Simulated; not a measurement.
# Th2TeN2, r2SCAN: a self-consistent calculation at fixed positions

Program: an electronic-structure code (development build), plane waves with its own PAW datasets. The cell matches entry 2106252 of the Crystallography Open Database, at 1.003 times its volume per atom.

## Input

Lengths are in Å, energies in eV and positions fractional. Keys for the starting density, mixing and convergence are left out.

```yaml
crystal:
  lattice:
    - [0.0, 4.09841, 0.0]
    - [4.09841, 0.0, 0.0]
    - [2.049205, 2.049205, -6.514169]
  atoms:
    - { symbol: Th, position: [0.344, 0.344, 0.312] }
    - { symbol: Th, position: [0.656, 0.656, 0.688] }
    - { symbol: Te, position: [0.0, 0.0, 0.0] }
    - { symbol: "N", position: [0.25, 0.75, 0.5] }
    - { symbol: "N", position: [0.75, 0.25, 0.5] }
kpoints:
  mp_grid: { grid: [5, 5, 3], shift: [0.5, 0.5, 0.0] }
magnetization:
  spin_polarized: false
scf:
  occupations: { method: fermi_dirac }
  lower_state_search: "off"
hamiltonian:
  pseudopotentials: { kind: paw }
  xc: r2scan
basis:
  ecutwfc: 500
```

## Result

- Free energy: -34263.7409 eV per cell, -6852.7482 eV per atom (its zero depends on the PAW datasets)
- Energy extrapolated to zero smearing: -34263.7409 eV per cell
- Valence electrons: 50
- k-points at the start of the run: 24
- Spin: not polarised

Electrons near each atom are the smooth valence density's integral over a sphere (radii in Å: Th 1.40, Te 1.40, N 1.02). The spheres may overlap, only waves up to 11 Å⁻¹ are summed, and the values aren't ionic charges.

| Atom | Electrons |
|---|---|
| Th 1 | 8.61 |
| Th 2 | 8.61 |
| Te 3 | 14.24 |
| N 4 | 4.97 |
| N 5 | 4.97 |

Long-wave Fourier components of the smooth valence density, as its integral over the cell times exp(-iG·r), in electrons:

| h k l | d, Å | Re | Im |
|---|---|---|---|
| 0 0 1 | 6.514 | -2.44 | 0.00 |
| 0 1 0 | 3.909 | 5.03 | 0.00 |
| 0 1 1 | 3.909 | 5.03 | 0.00 |
| 1 0 0 | 3.909 | 5.03 | 0.00 |
| 1 0 1 | 3.909 | 5.03 | 0.00 |
| 0 0 2 | 3.257 | 11.4 | 0.00 |
| 0 1 2 | 2.981 | 16.9 | 0.00 |
| 0 1 -1 | 2.981 | 16.9 | 0.00 |
| 1 0 2 | 2.981 | 16.9 | 0.00 |
| 1 0 -1 | 2.981 | 16.9 | 0.00 |
| 1 1 1 | 2.898 | 9.33 | 0.00 |
| 1 -1 0 | 2.898 | 9.33 | 0.00 |
| 1 1 0 | 2.648 | 12.4 | 0.00 |
| 1 1 2 | 2.648 | 12.4 | 0.00 |

This state isn't known to be the ground state.
